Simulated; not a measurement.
# CoO3La, r2SCAN: a self-consistent calculation at fixed positions

Program: an electronic-structure code (development build), plane waves with its own PAW datasets. The cell is a known structure type with other elements put in, at an estimated volume. It was generated, and needn't be a real material.

## Input

Lengths are in Å, energies in eV and positions fractional. Keys for the starting density, mixing and convergence are left out.

```yaml
crystal:
  lattice:
    - [3.92319522, 0.0, 0.0]
    - [0.0, 3.92319522, 0.0]
    - [0.0, 0.0, 3.92319522]
  atoms:
    - { symbol: Co, position: [0.0, 0.0, 0.0], spin: 4.0 }
    - { symbol: O, position: [0.5, 0.0, 0.0] }
    - { symbol: O, position: [0.0, 0.5, 0.0] }
    - { symbol: O, position: [0.0, 0.0, 0.5] }
    - { symbol: La, position: [0.5, 0.5, 0.5] }
kpoints:
  mp_grid: { grid: [5, 5, 5], shift: [0.0, 0.0, 0.0] }
magnetization:
  spin_polarized: true
scf:
  occupations: { method: fermi_dirac }
hamiltonian:
  pseudopotentials: { kind: paw }
  xc: r2scan
basis:
  ecutwfc: 500
```

## Result

- Free energy: -13106.5210 eV per cell, -2621.3042 eV per atom (its zero depends on the PAW datasets)
- Energy extrapolated to zero smearing: -13106.4950 eV per cell
- Valence electrons: 46
- k-points at the start of the run: 63 (the crystal's symmetry wasn't imposed)
- Spin: collinear
- Total spin moment of the cell: about 2.2 μB

Electrons near each atom are the smooth valence density's integral over a sphere (radii in Å: Co 1.39, O 0.95, La 1.40). The spheres may overlap, only waves up to 11 Å⁻¹ are summed, and the values aren't ionic charges. The spin moments are the program's own, from other spheres that don't overlap.

| Atom | Electrons | Spin moment, μB |
|---|---|---|
| Co 1 | 17.31 | 2.00 |
| O 2 | 5.70 | 0.03 |
| O 3 | 5.70 | 0.03 |
| O 4 | 5.70 | 0.03 |
| La 5 | 8.01 | 0.00 |

Long-wave Fourier components of the smooth valence density, as its integral over the cell times exp(-iG·r), in electrons:

| h k l | d, Å | Re | Im |
|---|---|---|---|
| 0 0 1 | 3.923 | 13.3 | 0.00 |
| 0 1 0 | 3.923 | 13.3 | 0.00 |
| 1 0 0 | 3.923 | 13.3 | 0.00 |
| 0 1 1 | 2.774 | 11.1 | 0.00 |
| 0 1 -1 | 2.774 | 11.0 | 0.00 |
| 1 0 1 | 2.774 | 11.0 | 0.00 |
| 1 0 -1 | 2.774 | 11.1 | 0.00 |
| 1 1 0 | 2.774 | 11.0 | 0.00 |
| 1 -1 0 | 2.774 | 11.1 | 0.00 |
| 1 1 1 | 2.265 | -2.32 | 0.00 |
| 1 1 -1 | 2.265 | -2.32 | 0.00 |
| 1 -1 1 | 2.265 | -2.32 | 0.00 |
| 1 -1 -1 | 2.265 | -2.29 | 0.00 |
| 0 0 2 | 1.962 | 19.5 | 0.00 |

This state isn't known to be the ground state.
